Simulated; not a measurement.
# Ni2Ti6C4, r2SCAN: a self-consistent calculation at fixed positions

Program: an electronic-structure code (development build), plane waves with its own PAW datasets. The cell is a known structure type with other elements put in, then strained and with its atoms displaced. It was generated, and needn't be a real material.

## Input

Lengths are in Å, energies in eV and positions fractional. Keys for the starting density, mixing and convergence are left out.

```yaml
crystal:
  lattice:
    - [1.554513, 2.690623, 0.001719]
    - [-1.559946, 2.69376, -0.046611]
    - [0.277993, -0.149084, 17.394324]
  atoms:
    - { symbol: Ni, position: [0.03163, 0.964761, 0.256688] }
    - { symbol: Ni, position: [0.014092, 0.905003, 0.740235] }
    - { symbol: Ti, position: [0.251503, 0.338801, 0.367498] }
    - { symbol: Ti, position: [0.607739, 0.60291, 0.862358] }
    - { symbol: Ti, position: [0.356825, 0.328364, 0.131656] }
    - { symbol: Ti, position: [0.740738, 0.592453, 0.642193] }
    - { symbol: Ti, position: [0.006094, 0.083604, 0.002503] }
    - { symbol: Ti, position: [0.925914, 0.126302, 0.500023] }
    - { symbol: C, position: [0.683587, 0.646602, 0.083179] }
    - { symbol: C, position: [0.290347, 0.382435, 0.576503] }
    - { symbol: C, position: [0.554345, 0.627898, 0.430785] }
    - { symbol: C, position: [0.251717, 0.372064, 0.934202] }
kpoints:
  mp_grid: { grid: [7, 7, 1], shift: [0.0, 0.5, 0.5] }
magnetization:
  spin_polarized: false
scf:
  occupations: { method: fermi_dirac }
  lower_state_search: "off"
hamiltonian:
  pseudopotentials: { kind: paw }
  xc: r2scan
basis:
  ecutwfc: 500
```

## Result

- Free energy: -27728.2989 eV per cell, -2310.6916 eV per atom (its zero depends on the PAW datasets)
- Energy extrapolated to zero smearing: -27728.1753 eV per cell
- Valence electrons: 124
- k-points at the start of the run: 25
- Spin: not polarised

Electrons near each atom are the smooth valence density's integral over a sphere (radii in Å: Ni 1.38, Ti 1.40, C 1.06). The spheres may overlap, only waves up to 11 Å⁻¹ are summed, and the values aren't ionic charges.

| Atom | Electrons |
|---|---|
| Ni 1 | 17.47 |
| Ni 2 | 17.66 |
| Ti 3 | 11.37 |
| Ti 4 | 11.07 |
| Ti 5 | 11.56 |
| Ti 6 | 11.53 |
| Ti 7 | 11.62 |
| Ti 8 | 11.65 |
| C 9 | 4.14 |
| C 10 | 4.02 |
| C 11 | 4.14 |
| C 12 | 4.02 |

Long-wave Fourier components of the smooth valence density, as its integral over the cell times exp(-iG·r), in electrons:

| h k l | d, Å | Re | Im |
|---|---|---|---|
| 0 0 1 | 17.386 | -1.58 | 0.34 |
| 0 0 2 | 8.693 | -9.25 | -1.63 |
| 0 0 3 | 5.795 | 5.45 | -2.96 |
| 0 0 4 | 4.346 | 10.3 | 1.95 |
| 0 0 5 | 3.477 | -8.90 | -2.02 |
| 0 0 6 | 2.898 | -8.88 | -0.62 |
| 0 1 0 | 2.697 | 10.1 | -1.64 |
| 1 0 0 | 2.693 | 24.9 | -3.55 |
| 1 1 0 | 2.692 | 23.5 | -2.14 |
| 0 1 -1 | 2.680 | 16.4 | 6.41 |
| 1 0 1 | 2.669 | -20.0 | -2.59 |
| 1 1 -1 | 2.667 | -6.11 | -2.79 |
| 1 0 -1 | 2.654 | 10.2 | -2.66 |
| 1 1 1 | 2.653 | 7.88 | 1.23 |

This state isn't known to be the ground state.
